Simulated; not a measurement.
# Sm2Sb3Co2, PBE: a self-consistent calculation at fixed positions

Program: an electronic-structure code (development build), plane waves with its own PAW datasets. The cell is a crystal's, with a point defect. It was generated, and needn't be a real material.

## Input

Lengths are in Å, energies in eV and positions fractional. Keys for the starting density, mixing and convergence are left out.

```yaml
crystal:
  lattice:
    - [4.342573, 0.00896, 0.010164]
    - [2.160966, -4.993826, 0.010746]
    - [-0.018289, 0.008847, -7.813187]
  atoms:
    - { symbol: Sm, position: [0.073421, 0.877774, 0.752765] }
    - { symbol: Sm, position: [0.928487, 0.112707, 0.263881] }
    - { symbol: Sb, position: [0.658629, 0.719304, 0.449614] }
    - { symbol: Sb, position: [0.65569, 0.712456, 0.042428] }
    - { symbol: Sb, position: [0.355154, 0.28665, 0.547649] }
    - { symbol: Co, position: [0.774472, 0.428869, 0.744154] }
    - { symbol: Co, position: [0.226821, 0.576295, 0.245164] }
kpoints:
  mp_grid: { grid: [5, 4, 3], shift: [0.0, 0.0, 0.0] }
magnetization:
  spin_polarized: false
scf:
  occupations: { method: fermi_dirac }
  lower_state_search: "off"
hamiltonian:
  pseudopotentials: { kind: paw }
  xc: pbe
basis:
  ecutwfc: 420
```

## Result

- Free energy: -46187.8524 eV per cell, -6598.2646 eV per atom (its zero depends on the PAW datasets)
- Energy extrapolated to zero smearing: -46187.0212 eV per cell
- Valence electrons: 111
- k-points at the start of the run: 31
- Spin: not polarised

Electrons near each atom are the smooth valence density's integral over a sphere (radii in Å: Sm 1.40, Sb 1.40, Co 1.39). The spheres may overlap, only waves up to 11 Å⁻¹ are summed, and the values aren't ionic charges.

| Atom | Electrons |
|---|---|
| Sm 1 | 13.73 |
| Sm 2 | 13.76 |
| Sb 3 | 13.20 |
| Sb 4 | 13.15 |
| Sb 5 | 13.19 |
| Co 6 | 16.49 |
| Co 7 | 16.53 |

Long-wave Fourier components of the smooth valence density, as its integral over the cell times exp(-iG·r), in electrons:

| h k l | d, Å | Re | Im |
|---|---|---|---|
| 0 0 1 | 7.813 | -13.9 | -3.76 |
| 0 1 0 | 4.998 | -16.7 | 12.8 |
| 0 1 -1 | 4.215 | -5.97 | 11.8 |
| 0 1 1 | 4.206 | 8.63 | 11.6 |
| 1 0 0 | 3.989 | 5.18 | 9.38 |
| 1 1 0 | 3.977 | 7.72 | -6.69 |
| 0 0 2 | 3.907 | -22.9 | -4.76 |
| 1 0 -1 | 3.558 | 15.9 | 4.82 |
| 1 1 -1 | 3.552 | -8.37 | -8.33 |
| 1 0 1 | 3.548 | -6.07 | 7.63 |
| 1 1 1 | 3.537 | 19.5 | -5.29 |
| 0 1 -2 | 3.081 | 9.84 | 2.43 |
| 0 1 2 | 3.075 | -0.04 | 10.7 |
| 1 0 -2 | 2.796 | -25.4 | 2.51 |

This state isn't known to be the ground state.
